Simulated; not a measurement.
# TbBPd3Cu2Au2, r2SCAN: a self-consistent calculation at fixed positions

Program: an electronic-structure code (development build), plane waves with its own PAW datasets. The cell is a stack of two films. It was generated, and needn't be a real material.

## Input

Lengths are in Å, energies in eV and positions fractional. Keys for the starting density, mixing and convergence are left out.

```yaml
crystal:
  lattice:
    - [5.830721, 0.011878, 0.033271]
    - [0.008549, 4.148344, -0.029071]
    - [0.037524, -0.045556, 6.47634]
  atoms:
    - { symbol: Tb, position: [0.714041, 0.392624, 0.130499] }
    - { symbol: B, position: [0.210789, 0.93254, 0.099806] }
    - { symbol: Pd, position: [0.947387, 0.887683, 0.390514] }
    - { symbol: Pd, position: [0.199819, 0.369984, 0.137525] }
    - { symbol: Pd, position: [0.473989, 0.91874, 0.339388] }
    - { symbol: Cu, position: [0.458884, 0.08517, 0.847605] }
    - { symbol: Cu, position: [0.745488, 0.571352, 0.633679] }
    - { symbol: Au, position: [0.957576, 0.059047, 0.820735] }
    - { symbol: Au, position: [0.216328, 0.561811, 0.626181] }
kpoints:
  mp_grid: { grid: [3, 4, 3], shift: [0.0, 0.0, 0.5] }
magnetization:
  spin_polarized: false
scf:
  occupations: { method: fermi_dirac }
  lower_state_search: standard
hamiltonian:
  pseudopotentials: { kind: paw }
  xc: r2scan
basis:
  ecutwfc: 500
```

## Result

- Free energy: -70654.3481 eV per cell, -7850.4831 eV per atom (its zero depends on the PAW datasets)
- Energy extrapolated to zero smearing: -70654.2407 eV per cell
- Valence electrons: 152
- k-points at the start of the run: 19
- Spin: not polarised

Electrons near each atom are the smooth valence density's integral over a sphere (radii in Å: Tb 1.40, B 1.15, Pd 1.40, Cu 1.40, Au 1.40). The spheres may overlap, only waves up to 11 Å⁻¹ are summed, and the values aren't ionic charges.

| Atom | Electrons |
|---|---|
| Tb 1 | 16.89 |
| B 2 | 3.06 |
| Pd 3 | 17.36 |
| Pd 4 | 17.66 |
| Pd 5 | 17.34 |
| Cu 6 | 18.38 |
| Cu 7 | 18.45 |
| Au 8 | 17.92 |
| Au 9 | 17.83 |

Long-wave Fourier components of the smooth valence density, as its integral over the cell times exp(-iG·r), in electrons:

| h k l | d, Å | Re | Im |
|---|---|---|---|
| 0 0 1 | 6.476 | -3.60 | 5.13 |
| 1 0 0 | 5.830 | 3.24 | 2.11 |
| 1 0 1 | 4.358 | -9.10 | -0.94 |
| 1 0 -1 | 4.308 | -4.48 | -8.67 |
| 0 1 0 | 4.148 | 3.62 | -3.26 |
| 0 1 -1 | 3.515 | 5.62 | -35.9 |
| 0 1 1 | 3.471 | 6.16 | -35.3 |
| 1 1 0 | 3.387 | -10.1 | 1.03 |
| 1 -1 0 | 3.373 | -0.40 | -8.18 |
| 0 0 2 | 3.238 | -20.0 | -6.12 |
| 1 -1 1 | 3.014 | 0.70 | 0.83 |
| 1 1 -1 | 3.007 | 2.18 | -4.93 |
| 1 1 1 | 2.995 | -2.70 | -2.81 |
| 1 -1 -1 | 2.970 | -9.18 | -3.65 |

This state isn't known to be the ground state.
